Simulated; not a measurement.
# Ge4Ca2Na4, r2SCAN: a self-consistent calculation at fixed positions

Program: an electronic-structure code (development build), plane waves with its own PAW datasets. The cell is a known structure type with other elements put in, at an estimated volume. It was generated, and needn't be a real material.

## Input

Lengths are in Å, energies in eV and positions fractional. Keys for the starting density, mixing and convergence are left out.

```yaml
crystal:
  lattice:
    - [4.489391, 0.0, 0.0]
    - [0.0, 4.489391, 0.0]
    - [0.0, 0.0, 11.078299]
  atoms:
    - { symbol: Ge, position: [0.25, 0.25, 0.368] }
    - { symbol: Ge, position: [0.75, 0.75, 0.632] }
    - { symbol: Ca, position: [0.25, 0.25, 0.749] }
    - { symbol: Ca, position: [0.75, 0.75, 0.251] }
    - { symbol: Na, position: [0.25, 0.25, 0.108] }
    - { symbol: Na, position: [0.75, 0.75, 0.892] }
    - { symbol: Ge, position: [0.75, 0.25, 0.0] }
    - { symbol: Ge, position: [0.25, 0.75, 0.0] }
    - { symbol: Na, position: [0.75, 0.25, 0.5] }
    - { symbol: Na, position: [0.25, 0.75, 0.5] }
kpoints:
  mp_grid: { grid: [4, 4, 2], shift: [0.5, 0.5, 0.5] }
magnetization:
  spin_polarized: false
scf:
  occupations: { method: fermi_dirac, width: 0.038 }
  lower_state_search: "off"
hamiltonian:
  pseudopotentials: { kind: paw }
  xc: r2scan
basis:
  ecutwfc: 500
```

## Result

- Free energy: -26807.4528 eV per cell, -2680.7453 eV per atom (its zero depends on the PAW datasets)
- Energy extrapolated to zero smearing: -26807.4304 eV per cell
- Valence electrons: 112
- k-points at the start of the run: 3
- Spin: not polarised

Electrons near each atom are the smooth valence density's integral over a sphere (radii in Å: Ge 1.40, Ca 1.40, Na 1.40). The spheres may overlap, only waves up to 11 Å⁻¹ are summed, and the values aren't ionic charges.

| Atom | Electrons |
|---|---|
| Ge 1 | 12.83 |
| Ge 2 | 12.83 |
| Ca 3 | 8.24 |
| Ca 4 | 8.24 |
| Na 5 | 8.72 |
| Na 6 | 8.72 |
| Ge 7 | 12.82 |
| Ge 8 | 12.82 |
| Na 9 | 8.60 |
| Na 10 | 8.60 |

Long-wave Fourier components of the smooth valence density, as its integral over the cell times exp(-iG·r), in electrons:

| h k l | d, Å | Re | Im |
|---|---|---|---|
| 0 0 1 | 11.078 | 4.81 | 0.00 |
| 0 0 2 | 5.539 | 26.1 | 0.00 |
| 0 1 1 | 4.161 | -12.3 | 0.00 |
| 0 1 -1 | 4.161 | 12.3 | 0.00 |
| 1 0 1 | 4.161 | -12.3 | 0.00 |
| 1 0 -1 | 4.161 | 12.3 | 0.00 |
| 0 0 3 | 3.693 | 18.0 | 0.00 |
| 0 1 2 | 3.488 | 7.09 | 0.00 |
| 0 1 -2 | 3.488 | -7.09 | 0.00 |
| 1 0 2 | 3.488 | 7.09 | 0.00 |
| 1 0 -2 | 3.488 | -7.09 | 0.00 |
| 1 1 0 | 3.175 | -11.5 | 0.00 |
| 1 -1 0 | 3.175 | 11.5 | 0.00 |
| 1 1 1 | 3.052 | 8.99 | 0.00 |

This state isn't known to be the ground state.
